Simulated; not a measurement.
# Fe2Nb2O8, r2SCAN: a self-consistent calculation at fixed positions

Program: an electronic-structure code (development build), plane waves with its own PAW datasets. The cell is strained, with displaced atoms. It was generated, and needn't be a real material.

## Input

Lengths are in Å, energies in eV and positions fractional. Keys for the starting density, mixing and convergence are left out.

```yaml
crystal:
  lattice:
    - [4.995068, -0.008225, 0.032805]
    - [-0.009238, 5.52473, -0.058163]
    - [0.025609, -0.048093, 4.658716]
  atoms:
    - { symbol: Fe, position: [0.250547, 0.672096, 0.48543] }
    - { symbol: Fe, position: [0.75775, 0.337567, 0.482983] }
    - { symbol: Nb, position: [0.258388, 0.182009, 0.008593] }
    - { symbol: Nb, position: [0.751952, 0.819036, 0.996911] }
    - { symbol: O, position: [0.91663, 0.103148, 0.764282] }
    - { symbol: O, position: [0.574626, 0.123057, 0.249359] }
    - { symbol: O, position: [0.07932, 0.8833, 0.238591] }
    - { symbol: O, position: [0.42887, 0.885944, 0.758699] }
    - { symbol: O, position: [0.410183, 0.376533, 0.757958] }
    - { symbol: O, position: [0.086129, 0.3733, 0.258161] }
    - { symbol: O, position: [0.57438, 0.610743, 0.264703] }
    - { symbol: O, position: [0.91682, 0.628166, 0.739678] }
kpoints:
  mp_grid: { grid: [4, 3, 4], shift: [0.5, 0.5, 0.0] }
magnetization:
  spin_polarized: false
scf:
  occupations: { method: fermi_dirac }
  lower_state_search: "off"
hamiltonian:
  pseudopotentials: { kind: paw }
  xc: r2scan
basis:
  ecutwfc: 500
```

## Result

- Free energy: -22650.6499 eV per cell, -1887.5542 eV per atom (its zero depends on the PAW datasets)
- Energy extrapolated to zero smearing: -22650.4680 eV per cell
- Valence electrons: 106
- k-points at the start of the run: 24
- Spin: not polarised

Electrons near each atom are the smooth valence density's integral over a sphere (radii in Å: Fe 1.40, Nb 1.40, O 0.95). The spheres may overlap, only waves up to 11 Å⁻¹ are summed, and the values aren't ionic charges.

| Atom | Electrons |
|---|---|
| Fe 1 | 16.08 |
| Fe 2 | 16.03 |
| Nb 3 | 12.48 |
| Nb 4 | 12.15 |
| O 5 | 5.72 |
| O 6 | 5.79 |
| O 7 | 5.77 |
| O 8 | 5.75 |
| O 9 | 5.81 |
| O 10 | 5.86 |
| O 11 | 5.76 |
| O 12 | 5.82 |

Long-wave Fourier components of the smooth valence density, as its integral over the cell times exp(-iG·r), in electrons:

| h k l | d, Å | Re | Im |
|---|---|---|---|
| 0 1 0 | 5.524 | -4.64 | 0.21 |
| 1 0 0 | 4.995 | -0.13 | -0.33 |
| 0 0 1 | 4.658 | -7.87 | -2.96 |
| 1 -1 0 | 3.711 | -6.05 | -0.69 |
| 1 1 0 | 3.699 | 6.37 | 0.42 |
| 0 1 -1 | 3.598 | 21.5 | -2.67 |
| 0 1 1 | 3.525 | 18.2 | 1.05 |
| 1 0 1 | 3.427 | -1.67 | -0.27 |
| 1 0 -1 | 3.386 | 0.26 | -0.52 |
| 1 -1 1 | 2.935 | 30.4 | 1.73 |
| 1 1 -1 | 2.904 | -28.2 | 4.53 |
| 1 1 1 | 2.890 | -30.6 | -0.73 |
| 1 -1 -1 | 2.870 | 30.9 | -2.16 |
| 0 2 0 | 2.762 | -16.0 | 0.89 |

This state isn't known to be the ground state.
